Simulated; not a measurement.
# Au4Pb2P4, PBE: a self-consistent calculation at fixed positions

Program: an electronic-structure code (development build), plane waves with its own PAW datasets. The cell matches entry 1510454 of the Crystallography Open Database, at 0.998 times its volume per atom.

## Input

Lengths are in Å, energies in eV and positions fractional. Keys for the starting density, mixing and convergence are left out.

```yaml
crystal:
  lattice:
    - [3.234036, 0.0, 0.0]
    - [1.617018, -5.681596, 0.0]
    - [0.0, 0.0, -11.210204]
  atoms:
    - { symbol: Au, position: [0.22403, 0.55194, 0.75] }
    - { symbol: Au, position: [0.77597, 0.44806, 0.25] }
    - { symbol: Au, position: [0.0, 0.0, 0.0] }
    - { symbol: Au, position: [0.0, 0.0, 0.5] }
    - { symbol: Pb, position: [0.47665, 0.0467, 0.75] }
    - { symbol: Pb, position: [0.52335, 0.9533, 0.25] }
    - { symbol: P, position: [0.20138, 0.59724, 0.95605] }
    - { symbol: P, position: [0.79862, 0.40276, 0.45605] }
    - { symbol: P, position: [0.79862, 0.40276, 0.04395] }
    - { symbol: P, position: [0.20138, 0.59724, 0.54395] }
kpoints:
  mp_grid: { grid: [6, 3, 2], shift: [0.0, 0.5, 0.0] }
magnetization:
  spin_polarized: false
scf:
  occupations: { method: fermi_dirac, width: 0.0235 }
  lower_state_search: "off"
hamiltonian:
  pseudopotentials: { kind: paw }
  xc: pbe
basis:
  ecutwfc: 420
```

## Result

- Free energy: -79434.2540 eV per cell, -7943.4254 eV per atom (its zero depends on the PAW datasets)
- Energy extrapolated to zero smearing: -79434.2476 eV per cell
- Valence electrons: 124
- k-points at the start of the run: 20
- Spin: not polarised

Electrons near each atom are the smooth valence density's integral over a sphere (radii in Å: Au 1.40, Pb 1.40, P 1.39). The spheres may overlap, only waves up to 11 Å⁻¹ are summed, and the values aren't ionic charges.

| Atom | Electrons |
|---|---|
| Au 1 | 18.02 |
| Au 2 | 18.02 |
| Au 3 | 17.97 |
| Au 4 | 17.97 |
| Pb 5 | 11.97 |
| Pb 6 | 11.97 |
| P 7 | 5.08 |
| P 8 | 5.08 |
| P 9 | 5.08 |
| P 10 | 5.08 |

Long-wave Fourier components of the smooth valence density, as its integral over the cell times exp(-iG·r), in electrons:

| h k l | d, Å | Re | Im |
|---|---|---|---|
| 0 1 0 | 5.682 | 11.4 | 0.00 |
| 0 0 2 | 5.605 | -10.2 | 0.00 |
| 0 1 1 | 5.068 | -5.98 | 0.00 |
| 0 1 -1 | 5.068 | 5.98 | 0.00 |
| 0 1 2 | 3.990 | 29.8 | 0.00 |
| 0 1 -2 | 3.990 | 29.8 | 0.00 |
| 0 1 3 | 3.122 | 0.17 | 0.00 |
| 0 1 -3 | 3.122 | -0.17 | 0.00 |
| 1 0 0 | 3.111 | 15.0 | 0.00 |
| 1 1 0 | 3.111 | 15.0 | 0.00 |
| 1 0 1 | 2.997 | 27.0 | 0.00 |
| 1 0 -1 | 2.997 | -27.0 | 0.00 |
| 1 1 1 | 2.997 | -27.0 | 0.00 |
| 1 1 -1 | 2.997 | 27.0 | 0.00 |

This state isn't known to be the ground state.
